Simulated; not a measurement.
# Os4Ga2, LDA: a self-consistent calculation at fixed positions

Program: an electronic-structure code (development build), plane waves with its own PAW datasets. The cell is a known structure type with other elements put in, at an estimated volume. It was generated, and needn't be a real material.

## Input

Lengths are in Å, energies in eV and positions fractional. Keys for the starting density, mixing and convergence are left out.

```yaml
crystal:
  lattice:
    - [2.24832379, 3.89420699, 0.0]
    - [-2.24832379, 3.89420699, 0.0]
    - [0.0, 0.0, 5.48371737]
  atoms:
    - { symbol: Os, position: [0.3333, 0.3334, 0.75] }
    - { symbol: Os, position: [0.6666, 0.6667, 0.25] }
    - { symbol: Os, position: [0.0, 0.0, 0.0] }
    - { symbol: Os, position: [0.0, 0.0, 0.5] }
    - { symbol: Ga, position: [0.3333, 0.3334, 0.25] }
    - { symbol: Ga, position: [0.6666, 0.6667, 0.75] }
kpoints:
  mp_grid: { grid: [5, 5, 4], shift: [0.0, 0.0, 0.5] }
magnetization:
  spin_polarized: false
scf:
  occupations: { method: fermi_dirac }
  lower_state_search: "off"
hamiltonian:
  pseudopotentials: { kind: paw }
  xc: lda
basis:
  ecutwfc: 420
```

## Result

- Free energy: -51883.4277 eV per cell, -8647.2379 eV per atom (its zero depends on the PAW datasets)
- Energy extrapolated to zero smearing: -51883.2644 eV per cell
- Valence electrons: 90
- k-points at the start of the run: 18
- Spin: not polarised

Electrons near each atom are the smooth valence density's integral over a sphere (radii in Å: Os 1.40, Ga 1.40). The spheres may overlap, only waves up to 11 Å⁻¹ are summed, and the values aren't ionic charges.

| Atom | Electrons |
|---|---|
| Os 1 | 14.79 |
| Os 2 | 14.79 |
| Os 3 | 14.62 |
| Os 4 | 14.62 |
| Ga 5 | 12.33 |
| Ga 6 | 12.33 |

Long-wave Fourier components of the smooth valence density, as its integral over the cell times exp(-iG·r), in electrons:

| h k l | d, Å | Re | Im |
|---|---|---|---|
| 0 1 0 | 3.894 | 0.94 | 0.01 |
| 1 0 0 | 3.894 | 0.94 | -0.01 |
| 1 1 0 | 3.894 | 0.95 | 0.00 |
| 0 1 1 | 3.175 | 0.42 | 0.00 |
| 0 1 -1 | 3.175 | -0.42 | 0.00 |
| 1 0 1 | 3.175 | 0.42 | 0.00 |
| 1 0 -1 | 3.175 | -0.42 | 0.00 |
| 1 1 1 | 3.175 | -0.42 | 0.00 |
| 1 1 -1 | 3.175 | 0.42 | 0.00 |
| 0 0 2 | 2.742 | -17.3 | 0.00 |
| 1 -1 0 | 2.248 | 39.9 | 0.02 |
| 1 2 0 | 2.248 | 39.9 | -0.01 |
| 2 1 0 | 2.248 | 39.9 | 0.01 |
| 0 1 2 | 2.242 | 26.1 | 0.00 |

This state isn't known to be the ground state.
